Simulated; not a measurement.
# HoO6OsBa2, LDA: a self-consistent calculation at fixed positions

Program: an electronic-structure code (development build), plane waves with its own PAW datasets. The cell is a known structure type with other elements put in, then strained and with its atoms displaced. It was generated, and needn't be a real material.

## Input

Lengths are in Å, energies in eV and positions fractional. Keys for the starting density, mixing and convergence are left out.

```yaml
crystal:
  lattice:
    - [0.002673, 4.074426, 4.302853]
    - [4.182602, 0.022417, 4.283109]
    - [4.148777, 4.020856, 0.056242]
  atoms:
    - { symbol: Ho, position: [0.493318, 0.522521, 0.487405] }
    - { symbol: O, position: [0.762041, 0.237281, 0.21985] }
    - { symbol: O, position: [0.234301, 0.760226, 0.223268] }
    - { symbol: O, position: [0.244684, 0.75939, 0.787453] }
    - { symbol: O, position: [0.715412, 0.295012, 0.778615] }
    - { symbol: O, position: [0.240823, 0.257549, 0.75672] }
    - { symbol: O, position: [0.747229, 0.7554, 0.237862] }
    - { symbol: Os, position: [0.005067, 0.014944, 0.966637] }
    - { symbol: Ba, position: [0.281336, 0.210438, 0.281176] }
    - { symbol: Ba, position: [0.739152, 0.760277, 0.740015] }
kpoints:
  mp_grid: { grid: [4, 4, 4], shift: [0.5, 0.0, 0.0] }
magnetization:
  spin_polarized: false
scf:
  occupations: { method: fermi_dirac }
  lower_state_search: "off"
hamiltonian:
  pseudopotentials: { kind: paw }
  xc: lda
basis:
  ecutwfc: 420
```

## Result

- Free energy: -37115.6416 eV per cell, -3711.5642 eV per atom (its zero depends on the PAW datasets)
- Energy extrapolated to zero smearing: -37115.3034 eV per cell
- Valence electrons: 93
- k-points at the start of the run: 32
- Spin: not polarised

Electrons near each atom are the smooth valence density's integral over a sphere (radii in Å: Ho 1.40, O 0.95, Os 1.40, Ba 1.40). The spheres may overlap, only waves up to 11 Å⁻¹ are summed, and the values aren't ionic charges.

| Atom | Electrons |
|---|---|
| Ho 1 | 19.50 |
| O 2 | 5.65 |
| O 3 | 5.68 |
| O 4 | 5.74 |
| O 5 | 5.69 |
| O 6 | 5.63 |
| O 7 | 5.63 |
| Os 8 | 15.50 |
| Ba 9 | 7.40 |
| Ba 10 | 7.38 |

Long-wave Fourier components of the smooth valence density, as the integral over the cell of the density times exp(-iG·r), in electrons:

| h k l | d, Å | Re | Im |
|---|---|---|---|
| 1 1 1 | 4.824 | 0.79 | 1.15 |
| 1 0 0 | 4.822 | -6.35 | -1.07 |
| 0 1 0 | 4.791 | -3.30 | 1.63 |
| 0 0 1 | 4.739 | -1.87 | 1.16 |
| 1 1 0 | 4.264 | 27.1 | -3.65 |
| 0 1 1 | 4.164 | 27.0 | -1.90 |
| 1 0 1 | 4.036 | 27.2 | 3.84 |
| 1 2 1 | 2.992 | 19.8 | -3.13 |
| 1 0 -1 | 2.966 | 19.7 | -1.36 |
| 2 1 1 | 2.958 | 19.8 | -2.06 |
| 1 -1 0 | 2.909 | 19.7 | 0.15 |
| 0 1 -1 | 2.905 | 18.5 | -2.25 |
| 1 1 2 | 2.887 | 20.1 | 3.55 |
| 2 2 1 | 2.570 | -0.53 | 0.95 |

This state isn't known to be the ground state. Spin polarisation was switched off, and a magnetic state may lie much lower.
